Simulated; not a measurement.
# Ba2Ti2O6, PBE: a self-consistent calculation at fixed positions

Program: an electronic-structure code (development build), plane waves with its own PAW datasets. The cell matches entry 1559964 of the Crystallography Open Database, at 1.017 times its volume per atom.

## Input

Lengths are in Å, energies in eV and positions fractional. Keys for the starting density, mixing and convergence are left out.

```yaml
crystal:
  lattice:
    - [4.01315201, 0.0, 4.04588694]
    - [0.0, 4.01315201, 0.0]
    - [4.01315201, 0.0, -4.04588694]
  atoms:
    - { symbol: Ba, position: [0.0, 0.0, 0.0] }
    - { symbol: Ba, position: [0.5, 0.0, 0.5] }
    - { symbol: Ti, position: [0.011, 0.5, 0.489] }
    - { symbol: Ti, position: [0.511, 0.5, 0.989] }
    - { symbol: O, position: [0.2395, 0.5, 0.2605] }
    - { symbol: O, position: [0.7395, 0.5, 0.7605] }
    - { symbol: O, position: [0.494, 0.0, 0.006] }
    - { symbol: O, position: [0.994, 0.0, 0.506] }
    - { symbol: O, position: [0.244, 0.5, 0.756] }
    - { symbol: O, position: [0.744, 0.5, 0.256] }
kpoints:
  mp_grid: { grid: [3, 5, 3], shift: [0.5, 0.0, 0.5] }
magnetization:
  spin_polarized: true
scf:
  occupations: { method: cold, width: 0.0144 }
hamiltonian:
  pseudopotentials: { kind: paw }
  xc: pbe
basis:
  ecutwfc: 420
```

## Result

- Free energy: -20319.1950 eV per cell, -2031.9195 eV per atom (its zero depends on the PAW datasets)
- Energy extrapolated to zero smearing: -20319.1950 eV per cell
- Valence electrons: 80
- k-points at the start of the run: 12
- Spin: collinear, with every site's spin moment under 0.01 μB

Electrons near each atom are the smooth valence density's integral over a sphere (radii in Å: Ba 1.40, Ti 1.40, O 0.95). The spheres may overlap, only waves up to 11 Å⁻¹ are summed, and the values aren't ionic charges.

| Atom | Electrons |
|---|---|
| Ba 1 | 7.44 |
| Ba 2 | 7.44 |
| Ti 3 | 11.74 |
| Ti 4 | 11.74 |
| O 5 | 5.71 |
| O 6 | 5.71 |
| O 7 | 5.69 |
| O 8 | 5.69 |
| O 9 | 5.69 |
| O 10 | 5.69 |

Long-wave Fourier components of the smooth valence density, as its integral over the cell times exp(-iG·r), in electrons:

| h k l | d, Å | Re | Im |
|---|---|---|---|
| 1 0 -1 | 4.046 | -17.0 | 2.24 |
| 0 1 0 | 4.013 | -17.0 | 0.00 |
| 1 0 1 | 4.013 | -17.0 | 0.00 |
| 0 0 2 | 2.849 | 11.2 | 3.11 |
| 1 1 -1 | 2.849 | 11.2 | -3.11 |
| 1 -1 -1 | 2.849 | 11.2 | -3.11 |
| 2 0 0 | 2.849 | 11.2 | -3.11 |
| 1 1 1 | 2.838 | 11.1 | 0.00 |
| 1 -1 1 | 2.838 | 11.1 | 0.00 |
| 0 1 2 | 2.323 | 14.2 | -3.69 |
| 0 1 -2 | 2.323 | 14.2 | 3.69 |
| 2 1 0 | 2.323 | 14.2 | 3.69 |
| 2 -1 0 | 2.323 | 14.2 | 3.69 |
| 2 0 -2 | 2.023 | 29.4 | 0.89 |

This state isn't known to be the ground state.
